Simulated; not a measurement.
# TlHgN3O6, r2SCAN: a self-consistent calculation at fixed positions

Program: an electronic-structure code (development build), plane waves with its own PAW datasets. The cell is strained, with displaced atoms. It was generated, and needn't be a real material.

## Input

Lengths are in Å, energies in eV and positions fractional. Keys for the starting density, mixing and convergence are left out.

```yaml
crystal:
  lattice:
    - [5.426973, 0.072089, 0.015385]
    - [0.072089, 5.368101, -0.030895]
    - [0.015385, -0.030895, 5.411523]
  atoms:
    - { symbol: Tl, position: [0.000364, 0.003721, 0.9876] }
    - { symbol: Hg, position: [0.503063, 0.490313, 0.502227] }
    - { symbol: "N", position: [0.991565, 0.499216, 0.494425] }
    - { symbol: "N", position: [0.504676, 0.999473, 0.507839] }
    - { symbol: "N", position: [0.498576, 0.503108, 0.000587] }
    - { symbol: O, position: [0.991756, 0.232102, 0.50714] }
    - { symbol: O, position: [0.000157, 0.765681, 0.493718] }
    - { symbol: O, position: [0.495179, 0.99373, 0.238659] }
    - { symbol: O, position: [0.503313, 0.000709, 0.756286] }
    - { symbol: O, position: [0.242919, 0.496961, 0.989667] }
    - { symbol: O, position: [0.758833, 0.501527, 0.00475] }
kpoints:
  mp_grid: { grid: [4, 4, 4], shift: [0.0, 0.5, 0.5] }
magnetization:
  spin_polarized: false
scf:
  occupations: { method: fermi_dirac, width: 0.1155 }
  lower_state_search: "off"
hamiltonian:
  pseudopotentials: { kind: paw }
  xc: r2scan
basis:
  ecutwfc: 500
```

## Result

- Free energy: -29825.1100 eV per cell, -2711.3736 eV per atom (its zero depends on the PAW datasets)
- Energy extrapolated to zero smearing: -29824.8167 eV per cell
- Valence electrons: 84
- k-points at the start of the run: 32
- Spin: not polarised

Electrons near each atom are the smooth valence density's integral over a sphere (radii in Å: Tl 1.40, Hg 1.40, N 1.02, O 0.95). The spheres may overlap, only waves up to 11 Å⁻¹ are summed, and the values aren't ionic charges.

| Atom | Electrons |
|---|---|
| Tl 1 | 11.09 |
| Hg 2 | 18.47 |
| N 3 | 4.93 |
| N 4 | 5.09 |
| N 5 | 5.06 |
| O 6 | 5.51 |
| O 7 | 5.51 |
| O 8 | 5.48 |
| O 9 | 5.65 |
| O 10 | 5.57 |
| O 11 | 5.54 |

Long-wave Fourier components of the smooth valence density, as its integral over the cell times exp(-iG·r), in electrons:

| h k l | d, Å | Re | Im |
|---|---|---|---|
| 1 0 0 | 5.425 | -10.4 | 0.86 |
| 0 0 1 | 5.411 | -10.4 | 1.25 |
| 0 1 0 | 5.366 | -9.77 | -1.04 |
| 1 1 0 | 3.867 | 10.6 | 0.04 |
| 1 0 1 | 3.843 | 10.0 | -0.70 |
| 0 1 -1 | 3.833 | 8.72 | 0.14 |
| 1 0 -1 | 3.820 | 9.58 | -1.11 |
| 0 1 1 | 3.788 | 9.97 | 1.37 |
| 1 -1 0 | 3.765 | 10.1 | -0.80 |
| 1 1 -1 | 3.153 | 2.06 | -1.46 |
| 1 1 1 | 3.140 | 1.10 | -0.04 |
| 1 -1 1 | 3.108 | 1.45 | 2.03 |
| 1 -1 -1 | 3.073 | 3.07 | 0.63 |
| 2 0 0 | 2.713 | 33.8 | 0.27 |

This state isn't known to be the ground state.
